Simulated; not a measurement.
# O2Na2H2As4Se6, PBE: a self-consistent calculation at fixed positions

Program: an electronic-structure code (development build), plane waves with its own PAW datasets. The cell is a stack of two films. It was generated, and needn't be a real material.

## Input

Lengths are in Å, energies in eV and positions fractional. Keys for the starting density, mixing and convergence are left out.

```yaml
crystal:
  lattice:
    - [3.659984, 0.000219, -0.000144]
    - [0.702191, -9.314046, -0.005069]
    - [-0.000388, 0.005318, 9.81858]
  atoms:
    - { symbol: O, position: [0.787974, 0.822029, 0.040304] }
    - { symbol: O, position: [0.004549, 0.182973, 0.173736] }
    - { symbol: Na, position: [0.375995, 0.351938, 0.095962] }
    - { symbol: Na, position: [0.421831, 0.648167, 0.122623] }
    - { symbol: H, position: [0.562409, 0.880985, 0.112466] }
    - { symbol: H, position: [0.224361, 0.125661, 0.092221] }
    - { symbol: As, position: [0.407115, 0.453315, 0.420043] }
    - { symbol: As, position: [0.886173, 0.74859, 0.556044] }
    - { symbol: As, position: [0.912743, 0.143344, 0.29531] }
    - { symbol: As, position: [0.404898, 0.053179, 0.677869] }
    - { symbol: Se, position: [0.909856, 0.355006, 0.89958] }
    - { symbol: Se, position: [0.889452, 0.913563, 0.807174] }
    - { symbol: Se, position: [0.916471, 0.271775, 0.53253] }
    - { symbol: Se, position: [0.403695, 0.93891, 0.44493] }
    - { symbol: Se, position: [0.416372, 0.588923, 0.670581] }
    - { symbol: Se, position: [0.885756, 0.613748, 0.304499] }
kpoints:
  mp_grid: { grid: [5, 2, 2], shift: [0.5, 0.5, 0.5] }
magnetization:
  spin_polarized: false
scf:
  occupations: { method: fermi_dirac, width: 0.0219 }
  lower_state_search: "off"
hamiltonian:
  pseudopotentials: { kind: paw }
  xc: pbe
basis:
  ecutwfc: 420
```

## Result

- Free energy: -56367.5303 eV per cell, -3522.9706 eV per atom (its zero depends on the PAW datasets)
- Energy extrapolated to zero smearing: -56367.5228 eV per cell
- Valence electrons: 188
- k-points at the start of the run: 10
- Spin: not polarised

Electrons near each atom are the smooth valence density's integral over a sphere (radii in Å: O 0.95, Na 1.40, H 0.66, As 1.40, Se 1.40). The spheres may overlap, only waves up to 11 Å⁻¹ are summed, and the values aren't ionic charges.

| Atom | Electrons |
|---|---|
| O 1 | 5.52 |
| O 2 | 6.73 |
| Na 3 | 8.46 |
| Na 4 | 8.44 |
| H 5 | 0.67 |
| H 6 | 0.58 |
| As 7 | 13.80 |
| As 8 | 13.78 |
| As 9 | 16.59 |
| As 10 | 13.80 |
| Se 11 | 14.77 |
| Se 12 | 14.81 |
| Se 13 | 14.92 |
| Se 14 | 14.93 |
| Se 15 | 14.82 |
| Se 16 | 15.06 |

Long-wave Fourier components of the smooth valence density, as its integral over the cell times exp(-iG·r), in electrons:

| h k l | d, Å | Re | Im |
|---|---|---|---|
| 0 0 1 | 9.819 | -37.2 | -0.99 |
| 0 1 0 | 9.314 | -4.22 | -1.23 |
| 0 1 -1 | 6.761 | 4.47 | -20.4 |
| 0 1 1 | 6.754 | -11.8 | 6.35 |
| 0 0 2 | 4.909 | 2.30 | -1.42 |
| 0 2 0 | 4.657 | 0.82 | -0.05 |
| 0 1 -2 | 4.345 | -18.9 | -5.89 |
| 0 1 2 | 4.341 | -0.29 | -2.93 |
| 0 2 -1 | 4.210 | 12.8 | 6.20 |
| 0 2 1 | 4.206 | -31.3 | 25.9 |
| 1 0 0 | 3.650 | 12.6 | 12.3 |
| 1 1 0 | 3.488 | 2.66 | -10.0 |
| 1 0 1 | 3.421 | 8.08 | 1.65 |
| 1 0 -1 | 3.421 | 8.54 | 10.4 |

This state isn't known to be the ground state.
